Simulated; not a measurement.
# Pu2O2Cl2, LDA with spin-orbit coupling: a self-consistent calculation at fixed positions

Program: an electronic-structure code (development build), plane waves with its own PAW datasets. The cell is a known structure type with other elements put in, at an estimated volume. It was generated, and needn't be a real material.

## Input

Lengths are in Å, energies in eV and positions fractional. Keys for the starting density, mixing and convergence are left out.

```yaml
crystal:
  lattice:
    - [3.933343, 0.0, 0.0]
    - [0.0, 3.933343, 0.0]
    - [0.0, 0.0, 7.404112]
  atoms:
    - { symbol: Pu, position: [0.0, 0.5, 0.16], spin: 5, spin_axis: [0.0, 0.0, 1.0] }
    - { symbol: Pu, position: [0.5, 0.0, 0.84], spin: 5, spin_axis: [0.0, 0.0, 1.0] }
    - { symbol: O, position: [0.0, 0.0, 0.0] }
    - { symbol: O, position: [0.5, 0.5, 0.0] }
    - { symbol: Cl, position: [0.0, 0.5, 0.64] }
    - { symbol: Cl, position: [0.5, 0.0, 0.36] }
kpoints:
  mp_grid: { grid: [5, 5, 3], shift: [0.0, 0.0, 0.0] }
magnetization:
  noncollinear: true
  spin_orbit: true
scf:
  occupations: { method: fermi_dirac }
hamiltonian:
  pseudopotentials: { kind: paw_fr }
  xc: lda
basis:
  ecutwfc: 420
```

## Result

- Free energy: -32751.4726 eV per cell, -5458.5788 eV per atom (its zero depends on the PAW datasets)
- Energy extrapolated to zero smearing: -32751.3170 eV per cell
- Valence electrons: 58
- k-points at the start of the run: 12
- Spin: spinor wavefunctions
- Total spin moment of the cell: about (0.0, 0.0, 9.3) μB

Electrons near each atom are the smooth valence density's integral over a sphere (radii in Å: Pu 1.40, O 0.95, Cl 1.28). The spheres may overlap, only waves up to 11 Å⁻¹ are summed, and the values aren't ionic charges. The spin moments are the program's own, under a smooth weight round each atom that overlaps its neighbours', so an atom can show some of a neighbour's spin and they needn't add up to the total.

| Atom | Electrons | Spin moment (x, y, z), μB |
|---|---|---|
| Pu 1 | 13.28 | 0.00, 0.00, 3.90 |
| Pu 2 | 13.28 | 0.00, 0.00, 3.90 |
| O 3 | 5.74 | 0.00, 0.00, 0.24 |
| O 4 | 5.74 | 0.00, 0.00, 0.24 |
| Cl 5 | 6.17 | 0.00, 0.00, 0.01 |
| Cl 6 | 6.17 | 0.00, 0.00, 0.01 |

Long-wave Fourier components of the smooth valence density, as the integral over the cell of the density times exp(-iG·r), in electrons:

| h k l | d, Å | Re | Im |
|---|---|---|---|
| 0 0 1 | 7.404 | 18.2 | 0.00 |
| 0 0 2 | 3.702 | 0.41 | 0.00 |
| 0 1 1 | 3.474 | 0.00 | 8.39 |
| 0 1 -1 | 3.474 | 0.00 | -8.39 |
| 1 0 1 | 3.474 | 0.00 | -8.39 |
| 1 0 -1 | 3.474 | 0.00 | 8.39 |
| 1 1 0 | 2.781 | -11.2 | 0.00 |
| 1 -1 0 | 2.781 | -11.2 | 0.00 |
| 0 1 2 | 2.696 | 0.00 | 17.5 |
| 0 1 -2 | 2.696 | 0.00 | -17.5 |
| 1 0 2 | 2.696 | 0.00 | -17.5 |
| 1 0 -2 | 2.696 | 0.00 | 17.5 |
| 1 1 1 | 2.604 | 5.04 | 0.00 |
| 1 1 -1 | 2.604 | 5.04 | 0.00 |

This state isn't known to be the ground state. An open f shell has many self-consistent states, and a run often ends in a higher one.
